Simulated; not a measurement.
# Cu2La2Se2O2, r2SCAN: a self-consistent calculation at fixed positions

Program: an electronic-structure code (development build), plane waves with its own PAW datasets. The cell matches entry 1532344 of the Crystallography Open Database, at 0.965 times its volume per atom.

## Input

Lengths are in Å, energies in eV and positions fractional. Keys for the starting density, mixing and convergence are left out.

```yaml
crystal:
  lattice:
    - [4.01860138, 0.0, 0.0]
    - [0.0, 4.01860138, 0.0]
    - [0.0, 0.0, 8.69255042]
  atoms:
    - { symbol: Cu, position: [0.25, 0.75, 0.5] }
    - { symbol: Cu, position: [0.75, 0.25, 0.5] }
    - { symbol: La, position: [0.25, 0.25, 0.1398] }
    - { symbol: La, position: [0.75, 0.75, 0.8602] }
    - { symbol: Se, position: [0.25, 0.25, 0.6698] }
    - { symbol: Se, position: [0.75, 0.75, 0.3302] }
    - { symbol: O, position: [0.25, 0.75, 0.0] }
    - { symbol: O, position: [0.75, 0.25, 0.0] }
kpoints:
  mp_grid: { grid: [5, 5, 2], shift: [0.5, 0.5, 0.5] }
magnetization:
  spin_polarized: true
scf:
  occupations: { method: fermi_dirac }
hamiltonian:
  pseudopotentials: { kind: paw }
  xc: r2scan
basis:
  ecutwfc: 500
```

## Result

- Free energy: -37897.7829 eV per cell, -4737.2229 eV per atom (its zero depends on the PAW datasets)
- Energy extrapolated to zero smearing: -37897.7829 eV per cell
- Valence electrons: 104
- k-points at the start of the run: 6
- Spin: collinear, with every site's spin moment under 0.01 μB

Electrons near each atom are the smooth valence density's integral over a sphere (radii in Å: Cu 1.40, La 1.40, Se 1.40, O 0.95). The spheres may overlap, only waves up to 11 Å⁻¹ are summed, and the values aren't ionic charges.

| Atom | Electrons |
|---|---|
| Cu 1 | 18.51 |
| Cu 2 | 18.51 |
| La 3 | 8.32 |
| La 4 | 8.32 |
| Se 5 | 15.23 |
| Se 6 | 15.23 |
| O 7 | 5.78 |
| O 8 | 5.78 |

Long-wave Fourier components of the smooth valence density, as its integral over the cell times exp(-iG·r), in electrons:

| h k l | d, Å | Re | Im |
|---|---|---|---|
| 0 0 1 | 8.693 | -27.4 | 0.00 |
| 0 0 2 | 4.346 | 27.5 | 0.00 |
| 0 1 1 | 3.648 | 13.2 | 0.00 |
| 0 1 -1 | 3.648 | -13.2 | 0.00 |
| 1 0 1 | 3.648 | 13.2 | 0.00 |
| 1 0 -1 | 3.648 | -13.2 | 0.00 |
| 0 1 2 | 2.951 | -26.0 | 0.00 |
| 0 1 -2 | 2.951 | 26.0 | 0.00 |
| 1 0 2 | 2.951 | -26.0 | 0.00 |
| 1 0 -2 | 2.951 | 26.0 | 0.00 |
| 0 0 3 | 2.897 | -5.14 | 0.00 |
| 1 1 0 | 2.842 | 8.98 | 0.00 |
| 1 -1 0 | 2.842 | -8.98 | 0.00 |
| 1 1 1 | 2.701 | -13.7 | 0.00 |

This state isn't known to be the ground state.
